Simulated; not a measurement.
# ScCrC2O6, PBE +U: a self-consistent calculation at fixed positions

Program: an electronic-structure code (development build), plane waves with its own PAW datasets. The cell is a known structure type with other elements put in, at an estimated volume. It was generated, and needn't be a real material.

## Input

Lengths are in Å, energies in eV and positions fractional. Keys for the starting density, mixing and convergence are left out.

```yaml
crystal:
  lattice:
    - [2.33355919, 4.04183926, 0.0]
    - [-2.33355919, 4.04183926, 0.0]
    - [-2.33355919, 1.34727708, 5.17922229]
  atoms:
    - { symbol: Sc, position: [0.0, 0.0, 0.0] }
    - { symbol: Cr, position: [0.5, 0.0, 0.5] }
    - { symbol: C, position: [0.2429, 0.5142, 0.7287] }
    - { symbol: C, position: [0.7571, 0.4858, 0.2713] }
    - { symbol: O, position: [0.4924, 0.2294, 0.7317] }
    - { symbol: O, position: [0.2782, 0.7607, 0.7317] }
    - { symbol: O, position: [0.9611, 0.5465, 0.7317] }
    - { symbol: O, position: [0.5076, 0.7706, 0.2683] }
    - { symbol: O, position: [0.7218, 0.2393, 0.2683] }
    - { symbol: O, position: [0.0389, 0.4535, 0.2683] }
kpoints:
  mp_grid: { grid: [5, 5, 4], shift: [0.0, 0.5, 0.0] }
magnetization:
  spin_polarized: true
scf:
  occupations: { method: fermi_dirac }
hamiltonian:
  pseudopotentials: { kind: paw }
  xc: pbe
  hubbard:
    projectors: all-electron-ortho-atomic
    sites:
      - { species: Cr, l: d, u_eff: 2.32 }
      - { species: O, l: p, u_eff: 2.85 }
    double_counting: amf
basis:
  ecutwfc: 420
```

## Result

- Free energy: -9421.6089 eV per cell, -942.1609 eV per atom (its zero depends on the PAW datasets)
- Energy extrapolated to zero smearing: -9421.5408 eV per cell
- Valence electrons: 69
- k-points at the start of the run: 51
- Spin: collinear
- Total spin moment of the cell: about 0.9 μB

Electrons near each atom are the smooth valence density's integral over a sphere (radii in Å: Sc 1.40, Cr 1.40, C 1.06, O 0.95). The spheres may overlap, only waves up to 11 Å⁻¹ are summed, and the values aren't ionic charges. The spin moments are the program's own, from other spheres that don't overlap.

| Atom | Electrons | Spin moment, μB |
|---|---|---|
| Sc 1 | 9.56 | 0.52 |
| Cr 2 | 13.88 | 0.01 |
| C 3 | 6.48 | 0.02 |
| C 4 | 6.48 | 0.02 |
| O 5 | 6.08 | 0.00 |
| O 6 | 6.08 | 0.00 |
| O 7 | 6.08 | 0.00 |
| O 8 | 6.08 | 0.00 |
| O 9 | 6.08 | 0.00 |
| O 10 | 6.08 | 0.00 |

Long-wave Fourier components of the smooth valence density, as its integral over the cell times exp(-iG·r), in electrons:

| h k l | d, Å | Re | Im |
|---|---|---|---|
| 0 0 1 | 5.179 | -7.82 | 0.00 |
| 0 1 1 | 3.912 | -5.02 | 0.00 |
| 1 0 0 | 3.912 | -5.04 | 0.00 |
| 1 1 0 | 3.912 | -5.00 | 0.00 |
| 0 1 0 | 3.586 | 5.38 | 0.00 |
| 1 0 -1 | 3.586 | 5.37 | 0.00 |
| 1 1 1 | 3.586 | 5.38 | 0.00 |
| 0 1 2 | 2.801 | 25.5 | 0.00 |
| 1 0 1 | 2.801 | 25.6 | 0.00 |
| 1 1 -1 | 2.801 | 25.5 | 0.00 |
| 0 0 2 | 2.590 | -12.8 | 0.00 |
| 0 1 -1 | 2.464 | 0.72 | 0.00 |
| 1 0 -2 | 2.464 | 0.79 | 0.00 |
| 1 1 2 | 2.464 | 0.74 | 0.00 |

This state isn't known to be the ground state.
